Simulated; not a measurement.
# V2C2O6, LDA: a self-consistent calculation at fixed positions

Program: an electronic-structure code (development build), plane waves with its own PAW datasets. The cell is a known structure type with other elements put in, at an estimated volume. It was generated, and needn't be a real material.

## Input

Lengths are in Å, energies in eV and positions fractional. Keys for the starting density, mixing and convergence are left out.

```yaml
crystal:
  lattice:
    - [4.73297565, 0.0, 0.0]
    - [-2.36648782, 4.09887945, 0.0]
    - [-2.36648782, 1.36629315, 5.12993504]
  atoms:
    - { symbol: V, position: [0.0, 0.0, 0.0] }
    - { symbol: V, position: [0.5, 0.5, 0.5] }
    - { symbol: C, position: [0.25, 0.75, 0.75] }
    - { symbol: C, position: [0.75, 0.25, 0.25] }
    - { symbol: O, position: [0.525, 0.75, 0.75] }
    - { symbol: O, position: [0.25, 0.025, 0.75] }
    - { symbol: O, position: [0.975, 0.475, 0.75] }
    - { symbol: O, position: [0.475, 0.25, 0.25] }
    - { symbol: O, position: [0.75, 0.975, 0.25] }
    - { symbol: O, position: [0.025, 0.525, 0.25] }
kpoints:
  mp_grid: { grid: [5, 5, 4], shift: [0.5, 0.5, 0.5] }
magnetization:
  spin_polarized: false
scf:
  occupations: { method: fermi_dirac }
  lower_state_search: "off"
hamiltonian:
  pseudopotentials: { kind: paw }
  xc: lda
basis:
  ecutwfc: 420
```

## Result

- Free energy: -9536.1906 eV per cell, -953.6191 eV per atom (its zero depends on the PAW datasets)
- Energy extrapolated to zero smearing: -9535.9211 eV per cell
- Valence electrons: 70
- k-points at the start of the run: 30
- Spin: not polarised

Electrons near each atom are the smooth valence density's integral over a sphere (radii in Å: V 1.40, C 1.06, O 0.95). The spheres may overlap, only waves up to 11 Å⁻¹ are summed, and the values aren't ionic charges.

| Atom | Electrons |
|---|---|
| V 1 | 12.15 |
| V 2 | 12.15 |
| C 3 | 5.79 |
| C 4 | 5.79 |
| O 5 | 5.92 |
| O 6 | 5.92 |
| O 7 | 5.92 |
| O 8 | 5.92 |
| O 9 | 5.92 |
| O 10 | 5.92 |

Long-wave Fourier components of the smooth valence density, as its integral over the cell times exp(-iG·r), in electrons:

| h k l | d, Å | Re | Im |
|---|---|---|---|
| 0 1 1 | 3.618 | 7.13 | 0.00 |
| 1 0 -1 | 3.618 | 7.13 | 0.00 |
| 1 -1 0 | 3.618 | 7.13 | 0.00 |
| 1 0 1 | 2.805 | 25.3 | 0.00 |
| 1 -1 -2 | 2.805 | 25.3 | 0.00 |
| 0 1 -1 | 2.805 | 25.3 | 0.00 |
| 0 0 2 | 2.565 | -12.1 | 0.00 |
| 2 -1 -1 | 2.366 | 7.39 | 0.00 |
| 1 1 0 | 2.366 | 7.39 | 0.00 |
| 1 -2 -1 | 2.366 | 7.39 | 0.00 |
| 2 -1 0 | 2.149 | -15.0 | 0.00 |
| 1 1 1 | 2.149 | 15.0 | 0.00 |
| 1 1 -1 | 2.149 | -15.0 | 0.00 |
| 1 -2 0 | 2.149 | 15.0 | 0.00 |

This state isn't known to be the ground state.
